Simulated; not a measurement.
# Br6Cr2Cs2, r2SCAN: a self-consistent calculation at fixed positions

Program: an electronic-structure code (development build), plane waves with its own PAW datasets. The cell is a slab in vacuum. It was generated, and needn't be a real material.

## Input

Lengths are in Å, energies in eV and positions fractional. Keys for the starting density, mixing and convergence are left out.

```yaml
crystal:
  lattice:
    - [7.505236, 0.0, 0.0]
    - [-0.018221, -6.452802, 0.0]
    - [0.0, 0.0, 22.57612328]
  atoms:
    - { symbol: Br, position: [0.378551, 0.260475, 0.47701874] }
    - { symbol: Br, position: [0.629179, 0.766632, 0.52458055] }
    - { symbol: Br, position: [0.618428, 0.3158, 0.61431304] }
    - { symbol: Br, position: [0.879735, 0.776951, 0.37650397] }
    - { symbol: Br, position: [0.154916, 0.241647, 0.62349603] }
    - { symbol: Br, position: [0.138372, 0.766387, 0.54032513] }
    - { symbol: Cr, position: [0.36187, 0.000808, 0.57273404] }
    - { symbol: Cr, position: [0.355438, 0.478695, 0.58601842] }
    - { symbol: Cs, position: [0.36062, 0.78147, 0.39190112] }
    - { symbol: Cs, position: [0.892748, 0.23535, 0.48159975] }
kpoints:
  mp_grid: { grid: [3, 3, 1], shift: [0.5, 0.5, 0.0] }
magnetization:
  spin_polarized: false
scf:
  occupations: { method: fermi_dirac }
  lower_state_search: "off"
hamiltonian:
  pseudopotentials: { kind: paw }
  xc: r2scan
efield:
  axis: 3
  dipole_correction: true
basis:
  ecutwfc: 500
```

## Result

- Free energy: -34900.8583 eV per cell, -3490.0858 eV per atom (its zero depends on the PAW datasets)
- Energy extrapolated to zero smearing: -34900.6358 eV per cell
- Valence electrons: 88
- k-points at the start of the run: 5
- Spin: not polarised

Electrons near each atom are the smooth valence density's integral over a sphere (radii in Å: Br 1.40, Cr 1.40, Cs 1.40). The spheres may overlap, only waves up to 11 Å⁻¹ are summed, and the values aren't ionic charges.

| Atom | Electrons |
|---|---|
| Br 1 | 6.09 |
| Br 2 | 6.06 |
| Br 3 | 6.15 |
| Br 4 | 6.07 |
| Br 5 | 6.22 |
| Br 6 | 6.16 |
| Cr 7 | 13.00 |
| Cr 8 | 13.16 |
| Cs 9 | 6.67 |
| Cs 10 | 6.67 |

Long-wave Fourier components of the smooth valence density, as its integral over the cell times exp(-iG·r), in electrons:

| h k l | d, Å | Re | Im |
|---|---|---|---|
| 0 0 1 | 22.576 | -75.3 | 13.0 |
| 0 0 2 | 11.288 | 43.8 | -22.4 |
| 0 0 3 | 7.525 | -9.19 | 25.9 |
| 1 0 0 | 7.505 | -16.3 | -21.7 |
| 1 0 1 | 7.122 | 24.8 | 10.4 |
| 1 0 -1 | 7.122 | 4.23 | 27.1 |
| 0 1 0 | 6.453 | 1.91 | -1.21 |
| 1 0 2 | 6.250 | -26.3 | 3.04 |
| 1 0 -2 | 6.250 | 7.34 | -24.5 |
| 0 1 1 | 6.204 | 10.5 | -2.17 |
| 0 1 -1 | 6.204 | -15.0 | 4.75 |
| 0 0 4 | 5.644 | -14.3 | -22.8 |
| 0 1 2 | 5.602 | -13.3 | 3.17 |
| 0 1 -2 | 5.602 | 19.3 | -6.12 |

This state isn't known to be the ground state.
